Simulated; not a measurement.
# Fe6Al6Sc, PBEsol: a self-consistent calculation at fixed positions

Program: an electronic-structure code (development build), plane waves with its own PAW datasets. The cell is a known structure type with other elements put in, then strained and with its atoms displaced. It was generated, and needn't be a real material.

## Input

Lengths are in Å, energies in eV and positions fractional. Keys for the starting density, mixing and convergence are left out.

```yaml
crystal:
  lattice:
    - [-0.113523, -0.027569, 5.073537]
    - [4.046973, -4.245472, 2.464931]
    - [4.035498, 4.123114, -2.65601]
  atoms:
    - { symbol: Fe, position: [0.475853, 0.732975, 0.762774] }
    - { symbol: Fe, position: [0.448097, 0.268425, 0.237335] }
    - { symbol: Al, position: [0.326177, 0.202844, 0.80627] }
    - { symbol: Al, position: [0.662992, 0.838583, 0.147793] }
    - { symbol: Al, position: [0.864506, 0.358014, 0.304092] }
    - { symbol: Al, position: [0.978584, 0.668176, 0.645583] }
    - { symbol: Sc, position: [0.076081, 0.940593, 0.00387] }
    - { symbol: Al, position: [0.347251, 0.66385, 0.377001] }
    - { symbol: Al, position: [0.604903, 0.362788, 0.642326] }
    - { symbol: Fe, position: [0.530355, 0.036998, 0.483732] }
    - { symbol: Fe, position: [0.96779, 0.021145, 0.534577] }
    - { symbol: Fe, position: [0.495964, 0.512098, 0.032963] }
    - { symbol: Fe, position: [0.942765, 0.50588, 0.011726] }
kpoints:
  mp_grid: { grid: [4, 3, 3], shift: [0.0, 0.5, 0.0] }
magnetization:
  spin_polarized: false
scf:
  occupations: { method: fermi_dirac }
  lower_state_search: "off"
hamiltonian:
  pseudopotentials: { kind: paw }
  xc: pbesol
basis:
  ecutwfc: 420
```

## Result

- Free energy: -31951.1780 eV per cell, -2457.7829 eV per atom (its zero depends on the PAW datasets)
- Energy extrapolated to zero smearing: -31950.8904 eV per cell
- Valence electrons: 125
- k-points at the start of the run: 19
- Spin: not polarised

Electrons near each atom are the smooth valence density's integral over a sphere (radii in Å: Fe 1.40, Al 1.40, Sc 1.40). The spheres may overlap, only waves up to 11 Å⁻¹ are summed, and the values aren't ionic charges.

| Atom | Electrons |
|---|---|
| Fe 1 | 16.42 |
| Fe 2 | 16.51 |
| Al 3 | 2.41 |
| Al 4 | 2.74 |
| Al 5 | 3.01 |
| Al 6 | 2.38 |
| Sc 7 | 9.73 |
| Al 8 | 2.66 |
| Al 9 | 2.90 |
| Fe 10 | 16.47 |
| Fe 11 | 16.35 |
| Fe 12 | 16.60 |
| Fe 13 | 16.21 |

Long-wave Fourier components of the smooth valence density, as its integral over the cell times exp(-iG·r), in electrons:

| h k l | d, Å | Re | Im |
|---|---|---|---|
| 0 1 0 | 5.890 | 1.94 | -0.05 |
| 0 0 1 | 5.713 | 8.96 | -2.49 |
| 1 0 -1 | 4.385 | 5.15 | -10.3 |
| 1 1 -1 | 4.355 | -18.5 | -20.0 |
| 1 0 0 | 4.308 | -20.9 | 0.47 |
| 1 1 0 | 4.206 | 10.0 | 0.93 |
| 0 1 -1 | 4.169 | -18.5 | 3.84 |
| 0 1 1 | 4.037 | -66.5 | 13.9 |
| 1 -1 0 | 3.031 | 8.57 | -4.22 |
| 1 -1 -1 | 3.030 | 27.8 | -8.06 |
| 1 1 -2 | 3.012 | 3.18 | 9.57 |
| 1 2 -1 | 3.000 | 7.16 | -4.01 |
| 1 0 -2 | 2.996 | 24.8 | 14.5 |
| 0 2 0 | 2.945 | 24.7 | -5.92 |

This state isn't known to be the ground state.
